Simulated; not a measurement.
# O8Nb2Au2, r2SCAN: a self-consistent calculation at fixed positions

Program: an electronic-structure code (development build), plane waves with its own PAW datasets. The cell is a known structure type with other elements put in, at an estimated volume. It was generated, and needn't be a real material.

## Input

Lengths are in Å, energies in eV and positions fractional. Keys for the starting density, mixing and convergence are left out.

```yaml
crystal:
  lattice:
    - [5.028146, 0.0, 0.0]
    - [0.0, 5.172295, 0.0]
    - [-0.545765, 0.0, 4.820003]
  atoms:
    - { symbol: O, position: [0.492, 0.4355, 0.2681] }
    - { symbol: O, position: [0.008, 0.4355, 0.7319] }
    - { symbol: O, position: [0.508, 0.5645, 0.7319] }
    - { symbol: O, position: [0.992, 0.5645, 0.2681] }
    - { symbol: Nb, position: [0.25, 0.3055, 0.0] }
    - { symbol: Nb, position: [0.75, 0.6945, 0.0] }
    - { symbol: Au, position: [0.25, 0.7557, 0.5] }
    - { symbol: Au, position: [0.75, 0.2443, 0.5] }
    - { symbol: O, position: [0.1014, 0.084, 0.2511] }
    - { symbol: O, position: [0.3986, 0.084, 0.7489] }
    - { symbol: O, position: [0.8986, 0.916, 0.7489] }
    - { symbol: O, position: [0.6014, 0.916, 0.2511] }
kpoints:
  mp_grid: { grid: [4, 4, 4], shift: [0.0, 0.0, 0.0] }
magnetization:
  spin_polarized: false
scf:
  occupations: { method: tetrahedron }
  lower_state_search: "off"
hamiltonian:
  pseudopotentials: { kind: paw }
  xc: r2scan
basis:
  ecutwfc: 500
```

## Result

- Free energy: -39993.9179 eV per cell, -3332.8265 eV per atom (its zero depends on the PAW datasets)
- Valence electrons: 112
- k-points at the start of the run: 30
- Spin: not polarised

Electrons near each atom are the smooth valence density's integral over a sphere (radii in Å: O 0.95, Nb 1.40, Au 1.40). The spheres may overlap, only waves up to 11 Å⁻¹ are summed, and the values aren't ionic charges.

| Atom | Electrons |
|---|---|
| O 1 | 5.96 |
| O 2 | 5.96 |
| O 3 | 5.96 |
| O 4 | 5.96 |
| Nb 5 | 12.66 |
| Nb 6 | 12.66 |
| Au 7 | 18.27 |
| Au 8 | 18.27 |
| O 9 | 5.72 |
| O 10 | 5.72 |
| O 11 | 5.72 |
| O 12 | 5.72 |

Long-wave Fourier components of the smooth valence density, as its integral over the cell times exp(-iG·r), in electrons:

| h k l | d, Å | Re | Im |
|---|---|---|---|
| 0 1 0 | 5.172 | -6.66 | 0.00 |
| 0 0 1 | 4.820 | -14.2 | 0.00 |
| 1 1 0 | 3.594 | 5.22 | 0.00 |
| 1 -1 0 | 3.594 | -5.22 | 0.00 |
| 0 1 1 | 3.526 | -4.21 | 0.00 |
| 0 1 -1 | 3.526 | -4.21 | 0.00 |
| 1 1 -1 | 3.000 | -35.2 | 0.00 |
| 1 -1 -1 | 3.000 | 35.2 | 0.00 |
| 1 1 1 | 2.775 | -33.4 | 0.00 |
| 1 -1 1 | 2.775 | 33.4 | 0.00 |
| 0 2 0 | 2.586 | -9.80 | 0.00 |
| 2 0 0 | 2.498 | -9.96 | 0.00 |
| 0 0 2 | 2.410 | -1.17 | 0.00 |
| 2 0 -1 | 2.328 | 18.6 | 0.00 |

This state isn't known to be the ground state.
